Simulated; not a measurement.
# Ba6Fe3Mo3O18, PBEsol: a self-consistent calculation at fixed positions

Program: an electronic-structure code (development build), plane waves with its own PAW datasets. The cell is a slab in vacuum. It was generated, and needn't be a real material.

## Input

Lengths are in Å, energies in eV and positions fractional. Keys for the starting density, mixing and convergence are left out.

```yaml
crystal:
  lattice:
    - [5.684964, 0.0, 0.0]
    - [2.659248, -4.982916, 0.0]
    - [0.0, 0.0, 24.600359]
  atoms:
    - { symbol: Ba, position: [0.561784, 0.598035, 0.157962] }
    - { symbol: Ba, position: [0.848621, 0.960933, 0.349703] }
    - { symbol: Ba, position: [0.051795, 0.393965, 0.527193] }
    - { symbol: Ba, position: [0.85168, 0.898727, 0.067329] }
    - { symbol: Ba, position: [0.171329, 0.280914, 0.251638] }
    - { symbol: Ba, position: [0.469891, 0.669072, 0.435559] }
    - { symbol: Fe, position: [0.554986, 0.551759, 0.025819] }
    - { symbol: Fe, position: [0.874813, 0.937973, 0.201225] }
    - { symbol: Fe, position: [0.153188, 0.368936, 0.389986] }
    - { symbol: Mo, position: [0.153742, 0.272814, 0.113693] }
    - { symbol: Mo, position: [0.545386, 0.621219, 0.300239] }
    - { symbol: Mo, position: [0.854191, 0.018934, 0.486006] }
    - { symbol: O, position: [0.481075, 0.027445, 0.159798] }
    - { symbol: O, position: [0.816282, 0.454538, 0.340492] }
    - { symbol: O, position: [0.152679, 0.871237, 0.525828] }
    - { symbol: O, position: [0.997599, 0.552174, 0.15396] }
    - { symbol: O, position: [0.313049, 0.985339, 0.348588] }
    - { symbol: O, position: [0.669126, 0.375477, 0.512293] }
    - { symbol: O, position: [0.851958, 0.390092, 0.073382] }
    - { symbol: O, position: [0.209746, 0.801619, 0.239049] }
    - { symbol: O, position: [0.504318, 0.173242, 0.436541] }
    - { symbol: O, position: [0.301479, 0.946651, 0.068421] }
    - { symbol: O, position: [0.711737, 0.285199, 0.249181] }
    - { symbol: O, position: [0.930852, 0.690822, 0.423488] }
    - { symbol: O, position: [0.386136, 0.4086, 0.068255] }
    - { symbol: O, position: [0.673026, 0.803026, 0.246583] }
    - { symbol: O, position: [0.99663, 0.190208, 0.434412] }
    - { symbol: O, position: [0.992975, 0.094034, 0.138835] }
    - { symbol: O, position: [0.34002, 0.454236, 0.348483] }
    - { symbol: O, position: [0.582864, 0.908191, 0.513285] }
kpoints:
  mp_grid: { grid: [4, 4, 1], shift: [0.5, 0.0, 0.0] }
magnetization:
  spin_polarized: false
scf:
  occupations: { method: fermi_dirac, width: 0.0188 }
  lower_state_search: "off"
hamiltonian:
  pseudopotentials: { kind: paw }
  xc: pbesol
basis:
  ecutwfc: 420
```

## Result

- Free energy: -73316.5911 eV per cell, -2443.8864 eV per atom (its zero depends on the PAW datasets)
- Energy extrapolated to zero smearing: -73316.5746 eV per cell
- Valence electrons: 258
- k-points at the start of the run: 8
- Spin: not polarised

Electrons near each atom are the smooth valence density's integral over a sphere (radii in Å: Ba 1.40, Fe 1.40, Mo 1.40, O 0.95). The spheres may overlap, only waves up to 11 Å⁻¹ are summed, and the values aren't ionic charges.

| Atom | Electrons |
|---|---|
| Ba 1 | 7.63 |
| Ba 2 | 7.54 |
| Ba 3 | 7.50 |
| Ba 4 | 7.44 |
| Ba 5 | 7.44 |
| Ba 6 | 7.52 |
| Fe 7 | 15.80 |
| Fe 8 | 15.87 |
| Fe 9 | 16.85 |
| Mo 10 | 14.46 |
| Mo 11 | 13.36 |
| Mo 12 | 13.47 |
| O 13 | 5.66 |
| O 14 | 5.84 |
| O 15 | 5.67 |
| O 16 | 5.87 |
| O 17 | 5.57 |
| O 18 | 5.72 |
| O 19 | 5.80 |
| O 20 | 5.60 |
| O 21 | 5.58 |
| O 22 | 5.62 |
| O 23 | 5.61 |
| O 24 | 5.70 |
| O 25 | 5.62 |
| O 26 | 5.63 |
| O 27 | 5.68 |
| O 28 | 5.84 |
| O 29 | 5.71 |
| O 30 | 5.53 |

Long-wave Fourier components of the smooth valence density, as its integral over the cell times exp(-iG·r), in electrons:

| h k l | d, Å | Re | Im |
|---|---|---|---|
| 0 0 1 | 24.600 | -26.7 | -144 |
| 0 0 2 | 12.300 | 25.1 | -9.77 |
| 0 0 3 | 8.200 | -26.3 | -45.0 |
| 0 0 4 | 6.150 | 7.89 | -10.3 |
| 1 0 0 | 5.015 | 9.08 | 10.7 |
| 0 1 0 | 4.983 | -5.95 | -6.66 |
| 0 0 5 | 4.920 | -11.0 | -9.28 |
| 1 0 1 | 4.914 | -10.0 | -7.50 |
| 1 0 -1 | 4.914 | -17.4 | 6.16 |
| 0 1 1 | 4.884 | -10.9 | 7.35 |
| 0 1 -1 | 4.884 | -8.45 | 3.97 |
| 1 1 0 | 4.859 | 5.18 | -14.4 |
| 1 1 1 | 4.767 | 0.86 | -8.63 |
| 1 1 -1 | 4.767 | 13.9 | -15.6 |

This state isn't known to be the ground state.
